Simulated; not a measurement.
# ZnPb, revPBE: a self-consistent calculation at fixed positions

Program: an electronic-structure code (development build), plane waves with its own PAW datasets. The cell is a known structure type with other elements put in, at an estimated volume. It was generated, and needn't be a real material.

## Input

Lengths are in Å, energies in eV and positions fractional. Keys for the starting density, mixing and convergence are left out.

```yaml
crystal:
  lattice:
    - [0.0, 3.05402, 3.05402]
    - [3.05402, 0.0, 3.05402]
    - [3.05402, 3.05402, 0.0]
  atoms:
    - { symbol: Zn, position: [0.25, 0.25, 0.25] }
    - { symbol: Pb, position: [0.0, 0.0, 0.0] }
kpoints:
  mp_grid: { grid: [5, 5, 5], shift: [0.0, 0.0, 0.0] }
magnetization:
  spin_polarized: false
scf:
  occupations: { method: gaussian, width: 0.0262 }
  lower_state_search: "off"
hamiltonian:
  pseudopotentials: { kind: paw }
  xc: revpbe
basis:
  ecutwfc: 420
```

## Result

- Free energy: -15239.1566 eV per cell, -7619.5783 eV per atom (its zero depends on the PAW datasets)
- Energy extrapolated to zero smearing: -15239.1545 eV per cell
- Valence electrons: 26
- k-points at the start of the run: 10
- Spin: not polarised

Electrons near each atom are the smooth valence density's integral over a sphere (radii in Å: Zn 1.40, Pb 1.40). The spheres may overlap, only waves up to 11 Å⁻¹ are summed, and the values aren't ionic charges.

| Atom | Electrons |
|---|---|
| Zn 1 | 11.28 |
| Pb 2 | 12.15 |

Long-wave Fourier components of the smooth valence density, as its integral over the cell times exp(-iG·r), in electrons:

| h k l | d, Å | Re | Im |
|---|---|---|---|
| 0 0 1 | 3.526 | 8.65 | -9.12 |
| 0 1 0 | 3.526 | 8.65 | -9.12 |
| 1 0 0 | 3.526 | 8.65 | -9.12 |
| 1 1 1 | 3.526 | 8.65 | 9.12 |
| 0 1 1 | 3.054 | -0.89 | 0.00 |
| 1 0 1 | 3.054 | -0.89 | 0.00 |
| 1 1 0 | 3.054 | -0.89 | 0.00 |
| 0 1 -1 | 2.159 | 11.6 | 0.00 |
| 1 0 -1 | 2.159 | 11.6 | 0.00 |
| 1 1 2 | 2.159 | 11.6 | 0.00 |
| 1 -1 0 | 2.159 | 11.6 | 0.00 |
| 1 2 1 | 2.159 | 11.6 | 0.00 |
| 2 1 1 | 2.159 | 11.6 | 0.00 |
| 0 1 2 | 1.842 | 3.62 | 5.91 |

This state isn't known to be the ground state.
